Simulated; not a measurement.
# Rh4O8Ag2, PBE: a self-consistent calculation at fixed positions

Program: an electronic-structure code (development build), plane waves with its own PAW datasets. The cell is a slab in vacuum. It was generated, and needn't be a real material.

## Input

Lengths are in Å, energies in eV and positions fractional. Keys for the starting density, mixing and convergence are left out.

```yaml
crystal:
  lattice:
    - [6.002255, 0.0, 0.0]
    - [2.961411, 5.17941, 0.0]
    - [0.0, 0.0, 17.648279]
  atoms:
    - { symbol: Rh, position: [0.661566, 0.670427, 0.032763] }
    - { symbol: Rh, position: [0.825354, 0.839762, 0.169215] }
    - { symbol: Rh, position: [0.659055, 0.167957, 0.032437] }
    - { symbol: Rh, position: [0.16937, 0.663172, 0.033422] }
    - { symbol: O, position: [0.669514, 0.66814, 0.242866] }
    - { symbol: O, position: [0.164986, 0.168026, 0.243921] }
    - { symbol: O, position: [0.671377, 0.154059, 0.240216] }
    - { symbol: O, position: [0.50489, 0.987571, 0.098669] }
    - { symbol: O, position: [0.501296, 0.498277, 0.096278] }
    - { symbol: O, position: [0.987558, 0.995461, 0.102008] }
    - { symbol: O, position: [0.143457, 0.673568, 0.241892] }
    - { symbol: O, position: [0.997991, 0.509563, 0.100219] }
    - { symbol: Ag, position: [0.166773, 0.163328, 0.135675] }
    - { symbol: Ag, position: [0.500769, 0.498262, 0.205368] }
kpoints:
  mp_grid: { grid: [4, 4, 1], shift: [0.0, 0.0, 0.0] }
magnetization:
  spin_polarized: false
scf:
  occupations: { method: fermi_dirac }
  lower_state_search: "off"
hamiltonian:
  pseudopotentials: { kind: paw }
  xc: pbe
basis:
  ecutwfc: 420
```

## Result

- Free energy: -45303.2668 eV per cell, -3235.9476 eV per atom (its zero depends on the PAW datasets)
- Energy extrapolated to zero smearing: -45302.9883 eV per cell
- Valence electrons: 154
- k-points at the start of the run: 10
- Spin: not polarised

Electrons near each atom are the smooth valence density's integral over a sphere (radii in Å: Rh 1.40, O 0.95, Ag 1.40). The spheres may overlap, only waves up to 11 Å⁻¹ are summed, and the values aren't ionic charges.

| Atom | Electrons |
|---|---|
| Rh 1 | 16.17 |
| Rh 2 | 16.36 |
| Rh 3 | 16.13 |
| Rh 4 | 16.14 |
| O 5 | 5.46 |
| O 6 | 5.32 |
| O 7 | 5.48 |
| O 8 | 5.71 |
| O 9 | 5.68 |
| O 10 | 5.68 |
| O 11 | 5.42 |
| O 12 | 5.67 |
| Ag 13 | 19.04 |
| Ag 14 | 18.86 |

Long-wave Fourier components of the smooth valence density, as its integral over the cell times exp(-iG·r), in electrons:

| h k l | d, Å | Re | Im |
|---|---|---|---|
| 0 0 1 | 17.648 | 95.0 | -94.7 |
| 0 0 2 | 8.824 | 2.02 | -84.0 |
| 0 0 3 | 5.883 | -14.6 | -22.3 |
| 1 0 0 | 5.211 | -8.92 | 11.6 |
| 0 1 0 | 5.179 | -6.75 | 11.5 |
| 1 1 0 | 5.176 | 6.85 | 11.8 |
| 1 0 1 | 4.997 | -0.52 | 13.1 |
| 1 0 -1 | 4.997 | -8.02 | 4.74 |
| 0 1 1 | 4.970 | 0.87 | 12.6 |
| 0 1 -1 | 4.970 | -5.54 | 5.94 |
| 1 1 1 | 4.967 | 5.74 | 5.78 |
| 1 1 -1 | 4.967 | -1.01 | 13.3 |
| 1 0 2 | 4.487 | 2.17 | 3.65 |
| 1 0 -2 | 4.487 | -1.99 | 7.00 |

This state isn't known to be the ground state.
